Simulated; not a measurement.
# LiBa2OsB6, r2SCAN: a self-consistent calculation at fixed positions

Program: an electronic-structure code (development build), plane waves with its own PAW datasets. The cell is a known structure type with other elements put in, at an estimated volume. It was generated, and needn't be a real material.

## Input

Lengths are in Å, energies in eV and positions fractional. Keys for the starting density, mixing and convergence are left out.

```yaml
crystal:
  lattice:
    - [0.0, 3.980732, 3.980732]
    - [3.980732, 0.0, 3.980732]
    - [3.980732, 3.980732, 0.0]
  atoms:
    - { symbol: Li, position: [0.5, 0.5, 0.5] }
    - { symbol: Ba, position: [0.25, 0.25, 0.25] }
    - { symbol: Ba, position: [0.75, 0.75, 0.75] }
    - { symbol: Os, position: [0.0, 0.0, 0.0] }
    - { symbol: B, position: [0.767, 0.233, 0.233] }
    - { symbol: B, position: [0.233, 0.767, 0.233] }
    - { symbol: B, position: [0.233, 0.767, 0.767] }
    - { symbol: B, position: [0.767, 0.233, 0.767] }
    - { symbol: B, position: [0.233, 0.233, 0.767] }
    - { symbol: B, position: [0.767, 0.767, 0.233] }
kpoints:
  mp_grid: { grid: [4, 4, 4], shift: [0.0, 0.0, 0.0] }
magnetization:
  spin_polarized: false
scf:
  occupations: { method: gaussian, width: 0.1688 }
  lower_state_search: "off"
hamiltonian:
  pseudopotentials: { kind: paw }
  xc: r2scan
basis:
  ecutwfc: 500
```

## Result

- Free energy: -24456.1223 eV per cell, -2445.6122 eV per atom (its zero depends on the PAW datasets)
- Energy extrapolated to zero smearing: -24456.0860 eV per cell
- Valence electrons: 57
- k-points at the start of the run: 8
- Spin: not polarised

Electrons near each atom are the smooth valence density's integral over a sphere (radii in Å: Li 1.40, Ba 1.40, Os 1.40, B 1.15). The spheres may overlap, only waves up to 11 Å⁻¹ are summed, and the values aren't ionic charges.

| Atom | Electrons |
|---|---|
| Li 1 | 3.89 |
| Ba 2 | 7.69 |
| Ba 3 | 7.69 |
| Os 4 | 16.89 |
| B 5 | 2.95 |
| B 6 | 2.95 |
| B 7 | 2.95 |
| B 8 | 2.95 |
| B 9 | 2.95 |
| B 10 | 2.95 |

Long-wave Fourier components of the smooth valence density, as its integral over the cell times exp(-iG·r), in electrons:

| h k l | d, Å | Re | Im |
|---|---|---|---|
| 0 0 1 | 4.597 | 11.2 | 0.00 |
| 0 1 0 | 4.597 | 11.2 | 0.00 |
| 1 0 0 | 4.597 | 11.2 | 0.00 |
| 1 1 1 | 4.597 | 11.2 | 0.00 |
| 0 1 1 | 3.981 | 7.10 | 0.00 |
| 1 0 1 | 3.981 | 7.10 | 0.00 |
| 1 1 0 | 3.981 | 7.10 | 0.00 |
| 0 1 -1 | 2.815 | 14.2 | 0.00 |
| 1 0 -1 | 2.815 | 14.2 | 0.00 |
| 1 1 2 | 2.815 | 14.2 | 0.00 |
| 1 2 1 | 2.815 | 14.2 | 0.00 |
| 1 -1 0 | 2.815 | 14.2 | 0.00 |
| 2 1 1 | 2.815 | 14.2 | 0.00 |
| 0 1 2 | 2.401 | 5.08 | 0.00 |

This state isn't known to be the ground state.
